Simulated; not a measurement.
# H7S5, a composed functional: a self-consistent calculation at fixed positions

Program: an electronic-structure code (development build), plane waves with its own PAW datasets. The cell is a crystal's, with a point defect. It was generated, and needn't be a real material.

## Input

Lengths are in Å, energies in eV and positions fractional. Keys for the starting density, mixing and convergence are left out.

```yaml
crystal:
  lattice:
    - [-3.20932, 0.121593, 2.891833]
    - [3.582074, -6.231521, 3.021401]
    - [2.867945, 5.760578, 2.793644]
  atoms:
    - { symbol: H, position: [0.005081, 0.117972, 0.351046] }
    - { symbol: H, position: [0.982827, 0.60598, 0.872882] }
    - { symbol: H, position: [0.486914, 0.125869, 0.878627] }
    - { symbol: S, position: [0.456652, 0.617776, 0.360175] }
    - { symbol: H, position: [0.998743, 0.370325, 0.103567] }
    - { symbol: H, position: [0.036695, 0.87738, 0.645524] }
    - { symbol: H, position: [0.476803, 0.375722, 0.604103] }
    - { symbol: H, position: [0.480563, 0.862279, 0.119686] }
    - { symbol: S, position: [0.022462, 0.006514, 0.002309] }
    - { symbol: S, position: [0.98345, 0.480824, 0.524684] }
    - { symbol: S, position: [0.454118, 0.99377, 0.484316] }
    - { symbol: S, position: [0.48017, 0.475399, 0.001938] }
kpoints:
  mp_grid: { grid: [4, 3, 3], shift: [0.5, 0.5, 0.5] }
magnetization:
  spin_polarized: false
scf:
  occupations: { method: methfessel_paxton, width: 0.0496 }
  lower_state_search: "off"
hamiltonian:
  pseudopotentials: { kind: paw }
  xc: { exchange: { rpw86: 0.14, rpbe: 0.86 }, correlation: lyp }
basis:
  ecutwfc: 420
```

## Result

- Free energy: -4634.9113 eV per cell, -386.2426 eV per atom (its zero depends on the PAW datasets)
- Energy extrapolated to zero smearing: -4634.9109 eV per cell
- Valence electrons: 37
- k-points at the start of the run: 18
- Spin: not polarised

Electrons near each atom are the smooth valence density's integral over a sphere (radii in Å: H 0.66, S 1.32). The spheres may overlap, only waves up to 11 Å⁻¹ are summed, and the values aren't ionic charges.

| Atom | Electrons |
|---|---|
| H 1 | 0.42 |
| H 2 | 0.42 |
| H 3 | 0.41 |
| S 4 | 4.87 |
| H 5 | 0.42 |
| H 6 | 0.42 |
| H 7 | 0.45 |
| H 8 | 0.41 |
| S 9 | 4.76 |
| S 10 | 4.79 |
| S 11 | 4.77 |
| S 12 | 4.85 |

Long-wave Fourier components of the smooth valence density, as its integral over the cell times exp(-iG·r), in electrons:

| h k l | d, Å | Re | Im |
|---|---|---|---|
| 0 1 0 | 7.353 | -3.06 | 1.34 |
| 0 0 1 | 6.652 | -2.23 | -3.02 |
| 0 1 -1 | 5.964 | -0.20 | -3.20 |
| 0 1 1 | 4.301 | 3.17 | -1.03 |
| 1 0 0 | 4.293 | -2.78 | -3.17 |
| 1 -1 0 | 3.907 | 1.50 | 1.06 |
| 0 2 -1 | 3.763 | 2.06 | 1.27 |
| 1 0 -1 | 3.691 | 2.48 | -2.54 |
| 0 2 0 | 3.677 | 13.5 | -0.78 |
| 1 -1 1 | 3.567 | 13.5 | -2.32 |
| 1 1 0 | 3.535 | 2.45 | -2.72 |
| 1 0 1 | 3.528 | 0.88 | 3.17 |
| 0 1 -2 | 3.472 | 1.85 | -1.21 |
| 1 1 -1 | 3.407 | 10.8 | 4.45 |

This state isn't known to be the ground state.
